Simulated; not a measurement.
# V2O5, PBE +U with spin-orbit coupling: a self-consistent calculation at fixed positions

Program: an electronic-structure code (development build), plane waves with its own PAW datasets. The cell matches entry 9011015 of the Crystallography Open Database, at 0.990 times its volume per atom.

## Input

Lengths are in Å, energies in eV and positions fractional. Keys for the starting density, mixing and convergence are left out.

```yaml
crystal:
  lattice:
    - [0.0, 2.980161, 0.0]
    - [6.064976, -1.49008, 0.0]
    - [0.690789, 0.0, -4.764291]
  atoms:
    - { symbol: V, position: [0.138, 0.276, 0.604], spin: 2, spin_axis: [-0.98387, 0.01486, 0.17824] }
    - { symbol: V, position: [0.862, 0.724, 0.396], spin: 2, spin_axis: [-0.08581, -0.60078, -0.79479] }
    - { symbol: O, position: [0.0, 0.0, 0.5] }
    - { symbol: O, position: [0.607, 0.214, 0.854] }
    - { symbol: O, position: [0.393, 0.786, 0.146] }
    - { symbol: O, position: [0.307, 0.614, 0.676] }
    - { symbol: O, position: [0.693, 0.386, 0.324] }
kpoints:
  mp_grid: { grid: [6, 3, 4], shift: [0.5, 0.0, 0.0] }
magnetization:
  noncollinear: true
  spin_orbit: true
scf:
  occupations: { method: fermi_dirac }
hamiltonian:
  pseudopotentials: { kind: paw_fr }
  xc: pbe
  hubbard:
    projectors: all-electron-ortho-atomic
    sites: [{ species: V, l: d, u_eff: 4.8 }]
basis:
  ecutwfc: 420
```

## Result

- Free energy: -8653.3030 eV per cell, -1236.1861 eV per atom (its zero depends on the PAW datasets)
- Energy extrapolated to zero smearing: -8653.2744 eV per cell
- Valence electrons: 56
- k-points at the start of the run: 72
- Spin: spinor wavefunctions
- Total spin moment of the cell: about (0.0, 0.0, 0.0) μB

Electrons near each atom are the smooth valence density's integral over a sphere (radii in Å: V 1.40, O 0.95). The spheres may overlap, only waves up to 11 Å⁻¹ are summed, and the values aren't ionic charges. The spin moments are the program's own, under a smooth weight round each atom that overlaps its neighbours', so an atom can show some of a neighbour's spin and they needn't add up to the total.

| Atom | Electrons | Spin moment (x, y, z), μB |
|---|---|---|
| V 1 | 12.99 | -0.49, -0.27, -0.29 |
| V 2 | 12.99 | -0.49, -0.27, -0.29 |
| O 3 | 5.67 | 0.16, 0.09, 0.10 |
| O 4 | 5.56 | 0.22, 0.12, 0.13 |
| O 5 | 5.56 | 0.22, 0.12, 0.13 |
| O 6 | 5.58 | 0.10, 0.06, 0.06 |
| O 7 | 5.58 | 0.10, 0.06, 0.06 |

Eigenvalues of the Hubbard occupation matrices (spin and orbital together):

- V 1 3d: 0.13 0.15 0.18 0.20 0.31 0.32 0.35 0.37 0.43 0.64
- V 2 3d: 0.13 0.15 0.18 0.20 0.31 0.32 0.35 0.37 0.43 0.64

Long-wave Fourier components of the smooth valence density, as its integral over the cell times exp(-iG·r), in electrons:

| h k l | d, Å | Re | Im |
|---|---|---|---|
| 0 1 0 | 6.002 | -3.98 | 0.00 |
| 0 0 1 | 4.764 | -20.0 | 0.00 |
| 0 1 1 | 4.023 | 15.5 | 0.00 |
| 0 1 -1 | 3.495 | -10.4 | 0.00 |
| 0 2 0 | 3.001 | -17.5 | 0.00 |
| 1 0 0 | 2.892 | 4.67 | 0.00 |
| 1 -1 0 | 2.892 | 4.67 | 0.00 |
| 0 2 1 | 2.721 | 9.41 | 0.00 |
| 1 0 1 | 2.511 | -4.35 | 0.00 |
| 1 -1 -1 | 2.511 | -4.35 | 0.00 |
| 1 0 -1 | 2.435 | -22.1 | 0.00 |
| 1 -1 1 | 2.435 | -22.1 | 0.00 |
| 1 1 0 | 2.390 | 1.82 | 0.00 |
| 1 -2 0 | 2.390 | 1.82 | 0.00 |

This state isn't known to be the ground state.
